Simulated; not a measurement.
# Pb3Br6, PBE: a self-consistent calculation at fixed positions

Program: an electronic-structure code (development build), plane waves with its own PAW datasets. The cell is a known structure type with other elements put in, at an estimated volume. It was generated, and needn't be a real material.

## Input

Lengths are in Å, energies in eV and positions fractional. Keys for the starting density, mixing and convergence are left out.

```yaml
crystal:
  lattice:
    - [4.245717, 0.0, 0.0]
    - [-2.122859, 3.676901, 0.0]
    - [0.0, 0.0, 19.506822]
  atoms:
    - { symbol: Pb, position: [0.0, 0.0, 0.0] }
    - { symbol: Pb, position: [0.0, 0.0, 0.33333] }
    - { symbol: Pb, position: [0.66667, 0.33333, 0.66667] }
    - { symbol: Br, position: [0.0, 0.0, 0.579] }
    - { symbol: Br, position: [0.33333, 0.66667, 0.088] }
    - { symbol: Br, position: [0.66667, 0.33333, 0.912] }
    - { symbol: Br, position: [0.33333, 0.66667, 0.755] }
    - { symbol: Br, position: [0.66667, 0.33333, 0.245] }
    - { symbol: Br, position: [0.33333, 0.66667, 0.421] }
kpoints:
  mp_grid: { grid: [5, 5, 1], shift: [0.0, 0.0, 0.5] }
magnetization:
  spin_polarized: false
scf:
  occupations: { method: gaussian, width: 0.0183 }
  lower_state_search: "off"
hamiltonian:
  pseudopotentials: { kind: paw }
  xc: pbe
basis:
  ecutwfc: 420
```

## Result

- Free energy: -52426.3579 eV per cell, -5825.1509 eV per atom (its zero depends on the PAW datasets)
- Energy extrapolated to zero smearing: -52426.3579 eV per cell
- Valence electrons: 84
- k-points at the start of the run: 5
- Spin: not polarised

Electrons near each atom are the smooth valence density's integral over a sphere (radii in Å: Pb 1.40, Br 1.40). The spheres may overlap, only waves up to 11 Å⁻¹ are summed, and the values aren't ionic charges.

| Atom | Electrons |
|---|---|
| Pb 1 | 11.85 |
| Pb 2 | 11.85 |
| Pb 3 | 11.85 |
| Br 4 | 6.06 |
| Br 5 | 6.06 |
| Br 6 | 6.06 |
| Br 7 | 6.06 |
| Br 8 | 6.06 |
| Br 9 | 6.06 |

Long-wave Fourier components of the smooth valence density, as the integral over the cell of the density times exp(-iG·r), in electrons:

| h k l | d, Å | Re | Im |
|---|---|---|---|
| 0 0 1 | 19.507 | 0.04 | 0.00 |
| 0 0 2 | 9.753 | -0.05 | 0.00 |
| 0 0 3 | 6.502 | 32.3 | 0.00 |
| 0 0 4 | 4.877 | -0.08 | 0.00 |
| 0 0 5 | 3.901 | 0.14 | 0.00 |
| 0 1 0 | 3.677 | 7.45 | -4.30 |
| 1 -1 0 | 3.677 | 7.45 | -4.30 |
| 1 0 0 | 3.677 | 7.45 | 4.30 |
| 0 1 1 | 3.613 | 6.52 | -7.74 |
| 0 1 -1 | 3.613 | -3.47 | 9.52 |
| 1 -1 1 | 3.613 | 6.52 | -7.74 |
| 1 -1 -1 | 3.613 | -3.47 | 9.52 |
| 1 0 1 | 3.613 | -3.47 | -9.52 |
| 1 0 -1 | 3.613 | 6.52 | 7.74 |

This state isn't known to be the ground state.
